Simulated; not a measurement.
# K2LiInF6, a composed functional: a self-consistent calculation at fixed positions

Program: an electronic-structure code (development build), plane waves with its own PAW datasets. The cell is a known structure type with other elements put in, at an estimated volume. It was generated, and needn't be a real material.

## Input

Lengths are in Å, energies in eV and positions fractional. Keys for the starting density, mixing and convergence are left out.

```yaml
crystal:
  lattice:
    - [0.0, 4.022694, 4.022694]
    - [4.022694, 0.0, 4.022694]
    - [4.022694, 4.022694, 0.0]
  atoms:
    - { symbol: K, position: [0.25, 0.25, 0.25] }
    - { symbol: K, position: [0.75, 0.75, 0.75] }
    - { symbol: Li, position: [0.5, 0.5, 0.5] }
    - { symbol: In, position: [0.0, 0.0, 0.0] }
    - { symbol: F, position: [0.7689, 0.2311, 0.2311] }
    - { symbol: F, position: [0.2311, 0.7689, 0.2311] }
    - { symbol: F, position: [0.2311, 0.7689, 0.7689] }
    - { symbol: F, position: [0.7689, 0.2311, 0.7689] }
    - { symbol: F, position: [0.2311, 0.2311, 0.7689] }
    - { symbol: F, position: [0.7689, 0.7689, 0.2311] }
kpoints:
  mp_grid: { grid: [2, 2, 2], shift: [0, 0, 0] }
magnetization:
  spin_polarized: false
scf:
  occupations: { method: fermi_dirac }
hamiltonian:
  pseudopotentials: { kind: paw }
  xc:
    exchange: pbe
    correlation: pbe
    exx: { coeff: 0.3, omega: 0.175 }
basis:
  ecutwfc: 420
```

## Result

The hybrid ran on the mesh above. Its free energy and density were then corrected to a 4×4×4 mesh, by adding the change that a PBE run showed between the two meshes.

- Free energy: -13742.0802 eV per cell, -1374.2080 eV per atom (its zero depends on the PAW datasets)
- Valence electrons: 76
- k-points at the start of the run: 3
- Spin: not polarised

Electrons near each atom are the smooth valence density's integral over a sphere (radii in Å: K 1.40, Li 1.40, In 1.40, F 0.96). The spheres may overlap, only waves up to 11 Å⁻¹ are summed, and the values aren't ionic charges.

| Atom | Electrons |
|---|---|
| K 1 | 7.84 |
| K 2 | 7.84 |
| Li 3 | 2.80 |
| In 4 | 13.53 |
| F 5 | 6.86 |
| F 6 | 6.86 |
| F 7 | 6.86 |
| F 8 | 6.86 |
| F 9 | 6.86 |
| F 10 | 6.86 |

Long-wave Fourier components of the smooth valence density, as its integral over the cell times exp(-iG·r), in electrons:

| h k l | d, Å | Re | Im |
|---|---|---|---|
| 0 0 1 | 4.645 | 12.2 | 0.00 |
| 0 1 0 | 4.645 | 12.2 | 0.00 |
| 1 0 0 | 4.645 | 12.2 | 0.00 |
| 1 1 1 | 4.645 | 12.2 | 0.00 |
| 0 1 1 | 4.023 | 11.6 | 0.00 |
| 1 0 1 | 4.023 | 11.6 | 0.00 |
| 1 1 0 | 4.023 | 11.6 | 0.00 |
| 0 1 -1 | 2.845 | 8.41 | 0.00 |
| 1 0 -1 | 2.845 | 8.41 | 0.00 |
| 1 1 2 | 2.845 | 8.41 | 0.00 |
| 1 -1 0 | 2.845 | 8.41 | 0.00 |
| 1 2 1 | 2.845 | 8.41 | 0.00 |
| 2 1 1 | 2.845 | 8.41 | 0.00 |
| 0 1 2 | 2.426 | 3.51 | 0.00 |

This state isn't known to be the ground state.
